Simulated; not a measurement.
# Hg2Yb, PBE +U with spin-orbit coupling: a self-consistent calculation at fixed positions

Program: an electronic-structure code (development build), plane waves with its own PAW datasets. The cell is a known structure type with other elements put in, then strained and with its atoms displaced. It was generated, and needn't be a real material.

## Input

Lengths are in Å, energies in eV and positions fractional. Keys for the starting density, mixing and convergence are left out.

```yaml
crystal:
  lattice:
    - [2.505721, 4.319742, 0.025539]
    - [-2.583064, 4.364396, 0.006837]
    - [0.012095, 0.012088, 3.312366]
  atoms:
    - { symbol: Hg, position: [0.26813, 0.389557, 0.470258] }
    - { symbol: Hg, position: [0.659504, 0.663954, 0.489919] }
    - { symbol: Yb, position: [0.001784, 0.947898, 0.947885] }
kpoints:
  mp_grid: { grid: [4, 4, 5], shift: [0.0, 0.5, 0.5] }
magnetization:
  noncollinear: true
  spin_orbit: true
scf:
  occupations: { method: fermi_dirac }
hamiltonian:
  pseudopotentials: { kind: paw_fr }
  xc: pbe
  hubbard:
    projectors: all-electron-ortho-atomic
    sites: [{ species: Hg, l: d, u: 2.91, j: 0.8 }]
basis:
  ecutwfc: 420
```

## Result

- Free energy: -41519.9182 eV per cell, -13839.9727 eV per atom (its zero depends on the PAW datasets)
- Energy extrapolated to zero smearing: -41519.8560 eV per cell
- Valence electrons: 64
- k-points at the start of the run: 40
- Spin: spinor wavefunctions, with every site's spin moment under 0.01 μB

Electrons near each atom are the smooth valence density's integral over a sphere (radii in Å: Hg 1.40, Yb 1.40). The spheres may overlap, only waves up to 11 Å⁻¹ are summed, and the values aren't ionic charges.

| Atom | Electrons |
|---|---|
| Hg 1 | 18.71 |
| Hg 2 | 18.69 |
| Yb 3 | 22.01 |

Eigenvalues of the Hubbard occupation matrices (spin and orbital together):

- Hg 1 5d: 0.98 0.98 0.99 0.99 0.99 0.99 0.99 0.99 0.99 0.99
- Hg 2 5d: 0.98 0.98 0.99 0.99 0.99 0.99 0.99 0.99 0.99 0.99

Long-wave Fourier components of the smooth valence density, as the integral over the cell of the density times exp(-iG·r), in electrons:

| h k l | d, Å | Re | Im |
|---|---|---|---|
| 0 1 0 | 4.424 | -1.84 | 9.81 |
| 1 0 0 | 4.356 | 9.17 | -2.62 |
| 1 1 0 | 4.341 | 2.83 | 5.15 |
| 0 0 1 | 3.312 | -10.4 | 2.21 |
| 0 1 -1 | 2.655 | 30.0 | -4.51 |
| 1 0 1 | 2.650 | 20.1 | 6.83 |
| 0 1 1 | 2.648 | 25.4 | 8.63 |
| 1 1 1 | 2.643 | 24.1 | 11.3 |
| 1 0 -1 | 2.624 | 22.8 | -4.12 |
| 1 1 -1 | 2.624 | 24.8 | -0.81 |
| 1 -1 0 | 2.544 | 32.1 | 2.73 |
| 1 2 0 | 2.535 | 32.4 | 6.54 |
| 2 1 0 | 2.497 | 33.5 | 10.1 |
| 0 2 0 | 2.212 | 7.89 | 8.92 |

This state isn't known to be the ground state.
